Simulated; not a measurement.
# As2Sn6, a composed functional: a self-consistent calculation at fixed positions

Program: an electronic-structure code (development build), plane waves with its own PAW datasets. The cell is a known structure type with other elements put in, then strained and with its atoms displaced. It was generated, and needn't be a real material.

## Input

Lengths are in Å, energies in eV and positions fractional. Keys for the starting density, mixing and convergence are left out.

```yaml
crystal:
  lattice:
    - [5.131247, 0.056293, -0.106669]
    - [-2.516872, 4.365478, 0.031308]
    - [-0.18912, -0.045093, 9.186957]
  atoms:
    - { symbol: As, position: [0.399674, 0.750649, 0.262175] }
    - { symbol: As, position: [0.657941, 0.299671, 0.72927] }
    - { symbol: Sn, position: [0.915535, 0.987831, 0.220252] }
    - { symbol: Sn, position: [0.944325, 0.97865, 0.725287] }
    - { symbol: Sn, position: [0.275443, 0.661447, 0.555762] }
    - { symbol: Sn, position: [0.63163, 0.364748, 0.065632] }
    - { symbol: Sn, position: [0.240717, 0.651359, 0.905745] }
    - { symbol: Sn, position: [0.660391, 0.369789, 0.406165] }
kpoints:
  mp_grid: { grid: [2, 3, 1], shift: [0, 0, 0] }
magnetization:
  spin_polarized: false
scf:
  occupations: { method: fermi_dirac }
hamiltonian:
  pseudopotentials: { kind: paw }
  xc:
    exchange: pbe
    correlation: pbe
    exx: { coeff: 0.468, omega: 0.214 }
basis:
  ecutwfc: 420
```

## Result

The hybrid ran on the mesh above. Its free energy and density were then corrected to a 4×4×2 mesh, by adding the change that a PBE run showed between the two meshes.

- Free energy: -45904.8163 eV per cell, -5738.1020 eV per atom (its zero depends on the PAW datasets)
- Valence electrons: 114
- k-points at the start of the run: 4
- Spin: not polarised

Electrons near each atom are the smooth valence density's integral over a sphere (radii in Å: As 1.40, Sn 1.40). The spheres may overlap, only waves up to 11 Å⁻¹ are summed, and the values aren't ionic charges.

| Atom | Electrons |
|---|---|
| As 1 | 14.08 |
| As 2 | 13.89 |
| Sn 3 | 12.26 |
| Sn 4 | 12.12 |
| Sn 5 | 12.13 |
| Sn 6 | 12.10 |
| Sn 7 | 12.06 |
| Sn 8 | 12.13 |

Long-wave Fourier components of the smooth valence density, as its integral over the cell times exp(-iG·r), in electrons:

| h k l | d, Å | Re | Im |
|---|---|---|---|
| 0 0 1 | 9.181 | -2.84 | -0.74 |
| 0 0 2 | 4.590 | -20.8 | -3.48 |
| 1 0 0 | 4.471 | -11.4 | 7.69 |
| 0 1 0 | 4.393 | -8.61 | 4.69 |
| 1 -1 0 | 4.387 | -15.7 | -0.96 |
| 1 0 -1 | 4.085 | 0.39 | -9.02 |
| 1 -1 -1 | 4.006 | -3.26 | 3.16 |
| 0 1 -1 | 3.977 | -7.12 | 0.68 |
| 1 0 1 | 3.957 | 3.37 | 9.61 |
| 0 1 1 | 3.948 | 8.26 | -3.79 |
| 1 -1 1 | 3.912 | 8.91 | -6.81 |
| 1 0 -2 | 3.270 | -13.5 | -8.30 |
| 1 -1 -2 | 3.221 | -11.2 | -0.15 |
| 0 1 -2 | 3.188 | -20.0 | 6.80 |

This state isn't known to be the ground state.
